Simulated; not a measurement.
# Si8V4, PBE: a self-consistent calculation at fixed positions

Program: an electronic-structure code (development build), plane waves with its own PAW datasets. The cell is a known structure type with other elements put in, then strained and with its atoms displaced. It was generated, and needn't be a real material.

## Input

Lengths are in Å, energies in eV and positions fractional. Keys for the starting density, mixing and convergence are left out.

```yaml
crystal:
  lattice:
    - [1.567015, 2.892689, -0.000914]
    - [-1.772506, 3.011329, 0.042926]
    - [-0.203966, 0.112852, 16.198866]
  atoms:
    - { symbol: Si, position: [0.324498, 0.343873, 0.975889] }
    - { symbol: Si, position: [0.664933, 0.68064, 0.471039] }
    - { symbol: Si, position: [0.354182, 0.338168, 0.523807] }
    - { symbol: Si, position: [0.662287, 0.678634, 0.024942] }
    - { symbol: Si, position: [0.33404, 0.320729, 0.753487] }
    - { symbol: Si, position: [0.661318, 0.675444, 0.253573] }
    - { symbol: Si, position: [0.003083, 0.99847, 0.24379] }
    - { symbol: Si, position: [0.997974, 0.975729, 0.749735] }
    - { symbol: V, position: [0.347496, 0.322728, 0.135915] }
    - { symbol: V, position: [0.700864, 0.635705, 0.642223] }
    - { symbol: V, position: [0.321647, 0.340183, 0.353003] }
    - { symbol: V, position: [0.685827, 0.651096, 0.864602] }
kpoints:
  mp_grid: { grid: [6, 6, 2], shift: [0.5, 0.5, 0.5] }
magnetization:
  spin_polarized: false
scf:
  occupations: { method: fermi_dirac }
  lower_state_search: "off"
hamiltonian:
  pseudopotentials: { kind: paw }
  xc: pbe
basis:
  ecutwfc: 420
```

## Result

- Free energy: -16725.4128 eV per cell, -1393.7844 eV per atom (its zero depends on the PAW datasets)
- Energy extrapolated to zero smearing: -16725.2421 eV per cell
- Valence electrons: 84
- k-points at the start of the run: 36
- Spin: not polarised

Electrons near each atom are the smooth valence density's integral over a sphere (radii in Å: Si 1.40, V 1.40). The spheres may overlap, only waves up to 11 Å⁻¹ are summed, and the values aren't ionic charges.

| Atom | Electrons |
|---|---|
| Si 1 | 4.32 |
| Si 2 | 4.16 |
| Si 3 | 4.16 |
| Si 4 | 4.31 |
| Si 5 | 4.95 |
| Si 6 | 4.99 |
| Si 7 | 4.97 |
| Si 8 | 4.94 |
| V 9 | 12.29 |
| V 10 | 12.24 |
| V 11 | 12.35 |
| V 12 | 12.29 |

Long-wave Fourier components of the smooth valence density, as its integral over the cell times exp(-iG·r), in electrons:

| h k l | d, Å | Re | Im |
|---|---|---|---|
| 0 0 1 | 16.194 | 1.27 | -0.40 |
| 0 0 2 | 8.097 | -9.82 | 0.03 |
| 0 0 3 | 5.398 | 1.59 | 0.72 |
| 0 0 4 | 4.048 | -22.1 | -0.80 |
| 0 0 5 | 3.239 | -4.45 | 0.15 |
| 0 1 0 | 2.992 | -19.5 | -1.14 |
| 0 1 1 | 2.957 | -18.1 | -1.76 |
| 1 1 0 | 2.946 | -18.0 | 0.46 |
| 0 1 -1 | 2.927 | 19.0 | 1.44 |
| 1 1 1 | 2.905 | 18.8 | 0.14 |
| 1 1 -1 | 2.892 | -19.3 | 0.35 |
| 0 1 2 | 2.833 | -0.78 | 0.36 |
| 1 0 0 | 2.818 | -14.5 | 1.23 |
| 1 0 -1 | 2.783 | 18.5 | -2.04 |

This state isn't known to be the ground state.
